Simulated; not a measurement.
# Gd2Sb2, r2SCAN: a self-consistent calculation at fixed positions

Program: an electronic-structure code (development build), plane waves with its own PAW datasets. The cell is a known structure type with other elements put in, at an estimated volume. It was generated, and needn't be a real material.

## Input

Lengths are in Å, energies in eV and positions fractional. Keys for the starting density, mixing and convergence are left out.

```yaml
crystal:
  lattice:
    - [6.15351884, 3.07675942, 3.07675942]
    - [3.07675942, 6.15351884, 3.07675942]
    - [3.07675942, 3.07675942, 6.15351884]
  atoms:
    - { symbol: Gd, position: [0.0, 0.0, 0.0], spin: -3.55 }
    - { symbol: Gd, position: [0.5, 0.5, 0.5], spin: 3.55 }
    - { symbol: Sb, position: [0.25, 0.25, 0.25] }
    - { symbol: Sb, position: [0.75, 0.75, 0.75] }
kpoints:
  mp_grid: { grid: [5, 5, 5], shift: [0.5, 0.5, 0.5] }
magnetization:
  spin_polarized: true
scf:
  occupations: { method: fermi_dirac }
  lower_state_search: "off"
hamiltonian:
  pseudopotentials: { kind: paw }
  xc: r2scan
basis:
  ecutwfc: 500
```

## Result

- Free energy: -31696.0491 eV per cell, -7924.0123 eV per atom (its zero depends on the PAW datasets)
- Valence electrons: 66
- Spin: collinear
- Total spin moment of the cell: about 0.0 μB

Electrons near each atom are the smooth valence density's integral over a sphere (radii in Å: Gd 1.40, Sb 1.40). The spheres may overlap, only waves up to 11 Å⁻¹ are summed, and the values aren't ionic charges. The spin moments are the program's own, from other spheres that don't overlap.

| Atom | Electrons | Spin moment, μB |
|---|---|---|
| Gd 1 | 15.66 | -7.08 |
| Gd 2 | 15.66 | 7.08 |
| Sb 3 | 13.38 | 0.00 |
| Sb 4 | 13.38 | 0.00 |

Long-wave Fourier components of the smooth valence density, as its integral over the cell times exp(-iG·r), in electrons:

| h k l | d, Å | Re | Im |
|---|---|---|---|
| 0 1 1 | 3.553 | 3.19 | 0.00 |
| 1 0 1 | 3.553 | 3.19 | 0.00 |
| 1 1 0 | 3.553 | 3.19 | 0.00 |
| 2 2 2 | 3.553 | 3.19 | 0.00 |
| 1 1 2 | 3.077 | 39.4 | 0.00 |
| 1 2 1 | 3.077 | 39.4 | 0.00 |
| 2 1 1 | 3.077 | 39.4 | 0.00 |
| 0 1 -1 | 2.176 | 27.5 | 0.00 |
| 1 0 -1 | 2.176 | 27.5 | 0.00 |
| 1 -1 0 | 2.176 | 27.5 | 0.00 |
| 2 3 3 | 2.176 | 27.5 | 0.00 |
| 3 2 3 | 2.176 | 27.5 | 0.00 |
| 3 3 2 | 2.176 | 27.5 | 0.00 |
| 2 3 1 | 1.855 | 1.06 | 0.00 |

This state isn't known to be the ground state.
